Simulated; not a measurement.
# Nb, a composed functional: a self-consistent calculation at fixed positions

Program: an electronic-structure code (development build), plane waves with its own PAW datasets. The system is an isolated atom, molecule or cluster in a periodic box.

## Input

Lengths are in Å, energies in eV and positions fractional. Keys for the starting density, mixing and convergence are left out.

```yaml
crystal:
  lattice:
    - [9.720118, 0.0, 0.0]
    - [0.0, 10.348601, 0.0]
    - [0.0, 0.0, 9.183669]
  atoms:
    - { symbol: Nb, position: [0.46016, 0.588969, 0.431628] }
kpoints:
  mp_grid: { grid: [1, 1, 1], shift: [0.0, 0.0, 0.0] }
magnetization:
  spin_polarized: false
scf:
  occupations: { method: fermi_dirac }
  lower_state_search: "off"
hamiltonian:
  pseudopotentials: { kind: paw }
  xc: { exchange: { rpbe: 0.27, slater: 0.73 }, correlation: pbe }
basis:
  ecutwfc: 420
```

## Result

- Free energy: -4429.9948 eV per cell, -4429.9948 eV per atom (its zero depends on the PAW datasets)
- Energy extrapolated to zero smearing: -4429.6470 eV per cell
- Valence electrons: 13
- k-points at the start of the run: 1
- Spin: not polarised

Electrons near each atom are the smooth valence density's integral over a sphere (radii in Å: Nb 1.40). The spheres may overlap, only waves up to 11 Å⁻¹ are summed, and the values aren't ionic charges.

| Atom | Electrons |
|---|---|
| Nb 1 | 10.81 |

Long-wave Fourier components of the smooth valence density, as its integral over the cell times exp(-iG·r), in electrons:

| h k l | d, Å | Re | Im |
|---|---|---|---|
| 0 1 0 | 10.349 | -10.2 | 6.41 |
| 1 0 0 | 9.720 | -11.6 | -2.96 |
| 0 0 1 | 9.184 | -10.8 | -4.93 |
| 1 1 0 | 7.085 | 10.6 | -3.39 |
| 1 -1 0 | 7.085 | 7.71 | 8.09 |
| 0 1 1 | 6.869 | 11.0 | -1.43 |
| 0 1 -1 | 6.869 | 6.09 | -9.25 |
| 1 0 1 | 6.675 | 8.53 | 6.90 |
| 1 0 -1 | 6.675 | 10.8 | -1.96 |
| 1 1 1 | 5.610 | -10.2 | -1.24 |
| 1 1 -1 | 5.610 | -7.63 | 6.94 |
| 1 -1 1 | 5.610 | -3.36 | -9.75 |
| 1 -1 -1 | 5.610 | -9.58 | -3.82 |
| 0 2 0 | 5.174 | 4.36 | -8.96 |

This state isn't known to be the ground state.
